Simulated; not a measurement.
# Li4Pb2Cd2, r2SCAN: a self-consistent calculation at fixed positions

Program: an electronic-structure code (development build), plane waves with its own PAW datasets. The cell is disordered. It was generated, and needn't be a real material.

## Input

Lengths are in Å, energies in eV and positions fractional. Keys for the starting density, mixing and convergence are left out.

```yaml
crystal:
  lattice:
    - [6.19289, -0.527376, -0.20682]
    - [0.52956, 5.742537, 0.420495]
    - [0.038964, -0.277524, 4.96561]
  atoms:
    - { symbol: Li, position: [0.012357, 0.754906, 0.854879] }
    - { symbol: Li, position: [0.634522, 0.50505, 0.78676] }
    - { symbol: Pb, position: [0.772302, 0.079001, 0.526512] }
    - { symbol: Pb, position: [0.414622, 0.333173, 0.246687] }
    - { symbol: Cd, position: [0.296399, 0.802675, 0.421035] }
    - { symbol: Cd, position: [0.978151, 0.243447, 0.028695] }
    - { symbol: Li, position: [0.476489, 0.934197, 0.924629] }
    - { symbol: Li, position: [0.778717, 0.631532, 0.291065] }
kpoints:
  mp_grid: { grid: [3, 3, 4], shift: [0.0, 0.5, 0.0] }
magnetization:
  spin_polarized: false
scf:
  occupations: { method: fermi_dirac }
  lower_state_search: "off"
hamiltonian:
  pseudopotentials: { kind: paw }
  xc: r2scan
basis:
  ecutwfc: 500
```

## Result

- Free energy: -41198.9318 eV per cell, -5149.8665 eV per atom (its zero depends on the PAW datasets)
- Energy extrapolated to zero smearing: -41198.8837 eV per cell
- Valence electrons: 80
- k-points at the start of the run: 19
- Spin: not polarised

Electrons near each atom are the smooth valence density's integral over a sphere (radii in Å: Li 1.40, Pb 1.40, Cd 1.40). The spheres may overlap, only waves up to 11 Å⁻¹ are summed, and the values aren't ionic charges.

| Atom | Electrons |
|---|---|
| Li 1 | 2.57 |
| Li 2 | 2.65 |
| Pb 3 | 12.13 |
| Pb 4 | 12.10 |
| Cd 5 | 18.70 |
| Cd 6 | 18.74 |
| Li 7 | 2.61 |
| Li 8 | 2.62 |

Long-wave Fourier components of the smooth valence density, as its integral over the cell times exp(-iG·r), in electrons:

| h k l | d, Å | Re | Im |
|---|---|---|---|
| 1 0 0 | 6.217 | 2.92 | -5.26 |
| 0 1 0 | 5.781 | 9.06 | -11.1 |
| 0 0 1 | 4.972 | -5.25 | -17.2 |
| 1 1 0 | 4.244 | 19.7 | -9.14 |
| 1 -1 0 | 4.223 | -11.8 | 15.0 |
| 1 0 -1 | 3.923 | 29.1 | -1.27 |
| 1 0 1 | 3.844 | 4.34 | 12.0 |
| 0 1 1 | 3.804 | -14.1 | -18.4 |
| 0 1 -1 | 3.736 | -6.62 | -25.7 |
| 1 -1 -1 | 3.263 | 14.2 | 7.38 |
| 1 1 -1 | 3.229 | -13.0 | -9.66 |
| 1 1 1 | 3.226 | -13.0 | -15.4 |
| 1 -1 1 | 3.176 | 10.4 | 4.76 |
| 2 0 0 | 3.109 | -0.38 | 19.3 |

This state isn't known to be the ground state.
